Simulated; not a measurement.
# GeZr3, HSE06: a self-consistent calculation at fixed positions

Program: an electronic-structure code (development build), plane waves with its own PAW datasets. The cell is a known structure type with other elements put in, at an estimated volume. It was generated, and needn't be a real material.

## Input

Lengths are in Å, energies in eV and positions fractional. Keys for the starting density, mixing and convergence are left out.

```yaml
crystal:
  lattice:
    - [4.418611, 0.0, 0.0]
    - [0.0, 4.418611, 0.0]
    - [0.0, 0.0, 4.418611]
  atoms:
    - { symbol: Ge, position: [0.0, 0.0, 0.0] }
    - { symbol: Zr, position: [0.0, 0.5, 0.5] }
    - { symbol: Zr, position: [0.5, 0.0, 0.5] }
    - { symbol: Zr, position: [0.5, 0.5, 0.0] }
kpoints:
  mp_grid: { grid: [3, 3, 3], shift: [0, 0, 0] }
magnetization:
  spin_polarized: false
scf:
  occupations: { method: cold, width: 0.1393 }
hamiltonian:
  pseudopotentials: { kind: paw }
  xc: hse06
basis:
  ecutwfc: 420
```

## Result

The hybrid ran on the mesh above. Its free energy and density were then corrected to a 4×4×4 mesh, by adding the change that a PBE run showed between the two meshes.

- Free energy: -16855.3220 eV per cell, -4213.8305 eV per atom (its zero depends on the PAW datasets)
- Valence electrons: 50
- k-points at the start of the run: 4
- Spin: not polarised

Electrons near each atom are the smooth valence density's integral over a sphere (radii in Å: Ge 1.40, Zr 1.40). The spheres may overlap, only waves up to 11 Å⁻¹ are summed, and the values aren't ionic charges.

| Atom | Electrons |
|---|---|
| Ge 1 | 12.94 |
| Zr 2 | 10.08 |
| Zr 3 | 10.08 |
| Zr 4 | 10.08 |

Long-wave Fourier components of the smooth valence density, as its integral over the cell times exp(-iG·r), in electrons:

| h k l | d, Å | Re | Im |
|---|---|---|---|
| 0 0 1 | 4.419 | 3.07 | 0.00 |
| 0 1 0 | 4.419 | 3.07 | 0.00 |
| 1 0 0 | 4.419 | 3.07 | 0.00 |
| 0 1 1 | 3.124 | 3.94 | 0.00 |
| 0 1 -1 | 3.124 | 3.94 | 0.00 |
| 1 0 1 | 3.124 | 3.94 | 0.00 |
| 1 0 -1 | 3.124 | 3.94 | 0.00 |
| 1 1 0 | 3.124 | 3.94 | 0.00 |
| 1 -1 0 | 3.124 | 3.94 | 0.00 |
| 1 1 1 | 2.551 | 22.9 | 0.00 |
| 1 1 -1 | 2.551 | 22.9 | 0.00 |
| 1 -1 1 | 2.551 | 22.9 | 0.00 |
| 1 -1 -1 | 2.551 | 22.9 | 0.00 |
| 0 0 2 | 2.209 | 19.1 | 0.00 |

This state isn't known to be the ground state.
